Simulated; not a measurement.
# F5KTi, revPBE0: a self-consistent calculation at fixed positions

Program: an electronic-structure code (development build), plane waves with its own PAW datasets. The system is an isolated atom, molecule or cluster in a periodic box.

## Input

Lengths are in Å, energies in eV and positions fractional. Keys for the starting density, mixing and convergence are left out.

```yaml
crystal:
  lattice:
    - [16.476098, 0.0, 0.0]
    - [0.0, 15.462029, 0.0]
    - [0.0, 0.0, 15.480418]
  atoms:
    - { symbol: F, position: [0.353901047, 0.62288854, 0.51475896] }
    - { symbol: F, position: [0.42179701, 0.497997749, 0.623336514] }
    - { symbol: F, position: [0.358171431, 0.505949887, 0.376663486] }
    - { symbol: F, position: [0.427439714, 0.37711146, 0.485507218] }
    - { symbol: K, position: [0.646098953, 0.59732775, 0.428841468] }
    - { symbol: F, position: [0.500013475, 0.541542395, 0.467489205] }
    - { symbol: Ti, position: [0.390216246, 0.500163617, 0.498890678] }
kpoints:
  mp_grid: { grid: [1, 1, 1], shift: [0, 0, 0] }
magnetization:
  spin_polarized: false
scf:
  occupations: { method: fermi_dirac }
hamiltonian:
  pseudopotentials: { kind: paw }
  xc: revpbe0
basis:
  ecutwfc: 420
```

## Result

- Free energy: -8095.1420 eV per cell, -1156.4489 eV per atom (its zero depends on the PAW datasets)
- Valence electrons: 56
- k-points at the start of the run: 1
- Spin: not polarised

Electrons near each atom are the smooth valence density's integral over a sphere (radii in Å: F 0.96, K 1.40, Ti 1.40). The spheres may overlap, only waves up to 11 Å⁻¹ are summed, and the values aren't ionic charges.

| Atom | Electrons |
|---|---|
| F 1 | 6.67 |
| F 2 | 6.67 |
| F 3 | 6.68 |
| F 4 | 6.67 |
| K 5 | 7.76 |
| F 6 | 6.71 |
| Ti 7 | 10.92 |

Long-wave Fourier components of the smooth valence density, as its integral over the cell times exp(-iG·r), in electrons:

| h k l | d, Å | Re | Im |
|---|---|---|---|
| 1 0 0 | 16.476 | -42.6 | -18.6 |
| 0 0 1 | 15.480 | -50.0 | -4.99 |
| 0 1 0 | 15.462 | -49.3 | 6.67 |
| 1 0 1 | 11.282 | 39.5 | 18.8 |
| 1 0 -1 | 11.282 | 36.9 | 13.9 |
| 1 1 0 | 11.275 | 36.2 | 13.7 |
| 1 -1 0 | 11.275 | 39.3 | 20.2 |
| 0 1 1 | 10.940 | 45.3 | -1.78 |
| 0 1 -1 | 10.940 | 42.0 | -10.3 |
| 1 1 1 | 9.114 | -34.1 | -11.8 |
| 1 1 -1 | 9.114 | -30.6 | -11.7 |
| 1 -1 1 | 9.114 | -34.5 | -21.4 |
| 1 -1 -1 | 9.114 | -35.1 | -13.6 |
| 2 0 0 | 8.238 | 12.1 | 27.9 |

This state isn't known to be the ground state.
